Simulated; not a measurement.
# Cl2Pt2Pr2Al4Sb4, PBE: a self-consistent calculation at fixed positions

Program: an electronic-structure code (development build), plane waves with its own PAW datasets. The cell is a stack of two films. It was generated, and needn't be a real material.

## Input

Lengths are in Å, energies in eV and positions fractional. Keys for the starting density, mixing and convergence are left out.

```yaml
crystal:
  lattice:
    - [4.197514, 0.054284, -0.039611]
    - [-2.051746, 3.675739, -0.03037]
    - [-0.206731, -0.302382, 22.910089]
  atoms:
    - { symbol: Cl, position: [0.283024, 0.369425, 0.142049] }
    - { symbol: Cl, position: [0.547292, 0.026939, 0.328037] }
    - { symbol: Pt, position: [0.240777, 0.378572, 0.333439] }
    - { symbol: Pt, position: [0.615786, 0.059939, 0.148084] }
    - { symbol: Pr, position: [0.880762, 0.684878, 0.237665] }
    - { symbol: Pr, position: [0.906347, 0.68535, 0.051428] }
    - { symbol: Al, position: [0.758417, 0.757413, 0.44251] }
    - { symbol: Al, position: [0.43911, 0.082727, 0.593602] }
    - { symbol: Al, position: [0.074491, 0.45242, 0.73745] }
    - { symbol: Al, position: [0.759455, 0.779607, 0.88864] }
    - { symbol: Sb, position: [0.408622, 0.093619, 0.483632] }
    - { symbol: Sb, position: [0.075564, 0.43588, 0.631911] }
    - { symbol: Sb, position: [0.714067, 0.800156, 0.770225] }
    - { symbol: Sb, position: [0.410626, 0.064426, 0.921102] }
kpoints:
  mp_grid: { grid: [5, 5, 1], shift: [0.5, 0.5, 0.0] }
magnetization:
  spin_polarized: false
scf:
  occupations: { method: fermi_dirac }
  lower_state_search: "off"
hamiltonian:
  pseudopotentials: { kind: paw }
  xc: pbe
basis:
  ecutwfc: 420
```

## Result

- Free energy: -69162.4136 eV per cell, -4940.1724 eV per atom (its zero depends on the PAW datasets)
- Energy extrapolated to zero smearing: -69161.8467 eV per cell
- Valence electrons: 148
- k-points at the start of the run: 13
- Spin: not polarised

Electrons near each atom are the smooth valence density's integral over a sphere (radii in Å: Cl 1.28, Pt 1.40, Pr 1.40, Al 1.40, Sb 1.40). The spheres may overlap, only waves up to 11 Å⁻¹ are summed, and the values aren't ionic charges.

| Atom | Electrons |
|---|---|
| Cl 1 | 6.41 |
| Cl 2 | 6.35 |
| Pt 3 | 16.96 |
| Pt 4 | 17.10 |
| Pr 5 | 10.38 |
| Pr 6 | 10.35 |
| Al 7 | 2.00 |
| Al 8 | 2.26 |
| Al 9 | 2.40 |
| Al 10 | 2.26 |
| Sb 11 | 13.37 |
| Sb 12 | 13.45 |
| Sb 13 | 13.39 |
| Sb 14 | 13.35 |

Long-wave Fourier components of the smooth valence density, as its integral over the cell times exp(-iG·r), in electrons:

| h k l | d, Å | Re | Im |
|---|---|---|---|
| 0 0 1 | 22.901 | 2.89 | -21.4 |
| 0 0 2 | 11.450 | -13.4 | -5.94 |
| 0 0 3 | 7.634 | -2.05 | -1.16 |
| 0 0 4 | 5.725 | -12.0 | 0.16 |
| 0 0 5 | 4.580 | -16.0 | 19.8 |
| 0 0 6 | 3.817 | 11.1 | 28.0 |
| 0 1 0 | 3.701 | 10.4 | -7.23 |
| 1 0 0 | 3.691 | -13.3 | -3.00 |
| 0 1 -1 | 3.669 | 22.2 | 13.0 |
| 1 0 -1 | 3.660 | 0.69 | 11.9 |
| 0 1 1 | 3.639 | 0.18 | 13.1 |
| 1 0 1 | 3.627 | -7.99 | 23.5 |
| 1 -1 0 | 3.611 | -7.84 | -1.49 |
| 1 -1 -1 | 3.569 | 2.30 | -11.6 |

This state isn't known to be the ground state.
